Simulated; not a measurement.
# CoWO5Sr2, LDA: a self-consistent calculation at fixed positions

Program: an electronic-structure code (development build), plane waves with its own PAW datasets. The cell is a crystal's, with a point defect. It was generated, and needn't be a real material.

## Input

Lengths are in Å, energies in eV and positions fractional. Keys for the starting density, mixing and convergence are left out.

```yaml
crystal:
  lattice:
    - [-0.159632, 4.213294, 4.048865]
    - [3.880741, -0.001081, 3.890314]
    - [3.893138, 4.06714, -0.013478]
  atoms:
    - { symbol: Co, position: [0.505833, 0.511872, 0.481705] }
    - { symbol: W, position: [0.000127, 0.981793, 0.0011] }
    - { symbol: O, position: [0.702543, 0.265368, 0.267408] }
    - { symbol: O, position: [0.268277, 0.744886, 0.245754] }
    - { symbol: O, position: [0.692772, 0.297065, 0.722929] }
    - { symbol: O, position: [0.277342, 0.272675, 0.73196] }
    - { symbol: O, position: [0.720578, 0.724929, 0.26572] }
    - { symbol: Sr, position: [0.240613, 0.235828, 0.245372] }
    - { symbol: Sr, position: [0.745747, 0.750584, 0.777024] }
kpoints:
  mp_grid: { grid: [4, 4, 4], shift: [0.0, 0.0, 0.5] }
magnetization:
  spin_polarized: false
scf:
  occupations: { method: fermi_dirac, width: 0.1346 }
  lower_state_search: "off"
hamiltonian:
  pseudopotentials: { kind: paw }
  xc: lda
basis:
  ecutwfc: 420
```

## Result

- Free energy: -24859.3626 eV per cell, -2762.1514 eV per atom (its zero depends on the PAW datasets)
- Energy extrapolated to zero smearing: -24859.1840 eV per cell
- Valence electrons: 81
- k-points at the start of the run: 32
- Spin: not polarised

Electrons near each atom are the smooth valence density's integral over a sphere (radii in Å: Co 1.39, W 1.40, O 0.95, Sr 1.40). The spheres may overlap, only waves up to 11 Å⁻¹ are summed, and the values aren't ionic charges.

| Atom | Electrons |
|---|---|
| Co 1 | 18.47 |
| W 2 | 12.09 |
| O 3 | 5.60 |
| O 4 | 5.59 |
| O 5 | 5.60 |
| O 6 | 5.57 |
| O 7 | 5.69 |
| Sr 8 | 8.01 |
| Sr 9 | 8.02 |

Long-wave Fourier components of the smooth valence density, as its integral over the cell times exp(-iG·r), in electrons:

| h k l | d, Å | Re | Im |
|---|---|---|---|
| 1 0 0 | 4.827 | -10.1 | 5.36 |
| 0 0 1 | 4.605 | -5.44 | -7.15 |
| 0 1 0 | 4.578 | -7.66 | -2.86 |
| 1 1 1 | 4.576 | -10.1 | -4.50 |
| 1 0 1 | 4.137 | 17.0 | 0.35 |
| 1 1 0 | 3.972 | 16.6 | -0.72 |
| 0 1 1 | 3.962 | 26.3 | 2.73 |
| 2 1 1 | 2.916 | 16.1 | 0.60 |
| 1 -1 0 | 2.913 | 24.9 | -4.09 |
| 1 0 -1 | 2.866 | 23.7 | -2.30 |
| 0 1 -1 | 2.817 | 14.9 | 1.48 |
| 1 1 2 | 2.812 | 22.6 | 0.31 |
| 1 2 1 | 2.748 | 22.5 | 0.43 |
| 2 0 1 | 2.536 | -6.29 | 4.20 |

This state isn't known to be the ground state.
